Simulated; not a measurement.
# BeBr6Ni2, PBE: a self-consistent calculation at fixed positions

Program: an electronic-structure code (development build), plane waves with its own PAW datasets. The cell is a known structure type with other elements put in, at an estimated volume. It was generated, and needn't be a real material.

## Input

Lengths are in Å, energies in eV and positions fractional. Keys for the starting density, mixing and convergence are left out.

```yaml
crystal:
  lattice:
    - [0.0, 4.758805, 4.758805]
    - [4.758805, 0.0, 4.758805]
    - [4.758805, 4.758805, 0.0]
  atoms:
    - { symbol: Be, position: [0.0, 0.0, 0.0] }
    - { symbol: Br, position: [0.761, 0.239, 0.239] }
    - { symbol: Br, position: [0.239, 0.761, 0.239] }
    - { symbol: Br, position: [0.239, 0.761, 0.761] }
    - { symbol: Br, position: [0.761, 0.239, 0.761] }
    - { symbol: Br, position: [0.239, 0.239, 0.761] }
    - { symbol: Br, position: [0.761, 0.761, 0.239] }
    - { symbol: Ni, position: [0.25, 0.25, 0.25] }
    - { symbol: Ni, position: [0.75, 0.75, 0.75] }
kpoints:
  mp_grid: { grid: [4, 4, 4], shift: [0.0, 0.0, 0.0] }
magnetization:
  spin_polarized: false
scf:
  occupations: { method: fermi_dirac }
  lower_state_search: "off"
hamiltonian:
  pseudopotentials: { kind: paw }
  xc: pbe
basis:
  ecutwfc: 420
```

## Result

- Free energy: -28467.5081 eV per cell, -3163.0565 eV per atom (its zero depends on the PAW datasets)
- Energy extrapolated to zero smearing: -28467.1659 eV per cell
- Valence electrons: 80
- k-points at the start of the run: 8
- Spin: not polarised

Electrons near each atom are the smooth valence density's integral over a sphere (radii in Å: Be 1.31, Br 1.40, Ni 1.38). The spheres may overlap, only waves up to 11 Å⁻¹ are summed, and the values aren't ionic charges.

| Atom | Electrons |
|---|---|
| Be 1 | 2.32 |
| Br 2 | 6.02 |
| Br 3 | 6.02 |
| Br 4 | 6.02 |
| Br 5 | 6.02 |
| Br 6 | 6.02 |
| Br 7 | 6.02 |
| Ni 8 | 16.65 |
| Ni 9 | 16.65 |

Long-wave Fourier components of the smooth valence density, as its integral over the cell times exp(-iG·r), in electrons:

| h k l | d, Å | Re | Im |
|---|---|---|---|
| 0 0 1 | 5.495 | 3.53 | 0.00 |
| 0 1 0 | 5.495 | 3.53 | 0.00 |
| 1 0 0 | 5.495 | 3.53 | 0.00 |
| 1 1 1 | 5.495 | 3.53 | 0.00 |
| 0 1 1 | 4.759 | -20.3 | 0.00 |
| 1 0 1 | 4.759 | -20.3 | 0.00 |
| 1 1 0 | 4.759 | -20.3 | 0.00 |
| 0 1 -1 | 3.365 | 22.2 | 0.00 |
| 1 0 -1 | 3.365 | 22.2 | 0.00 |
| 1 1 2 | 3.365 | 22.2 | 0.00 |
| 1 2 1 | 3.365 | 22.2 | 0.00 |
| 1 -1 0 | 3.365 | 22.2 | 0.00 |
| 2 1 1 | 3.365 | 22.2 | 0.00 |
| 0 1 2 | 2.870 | 0.13 | 0.00 |

This state isn't known to be the ground state.
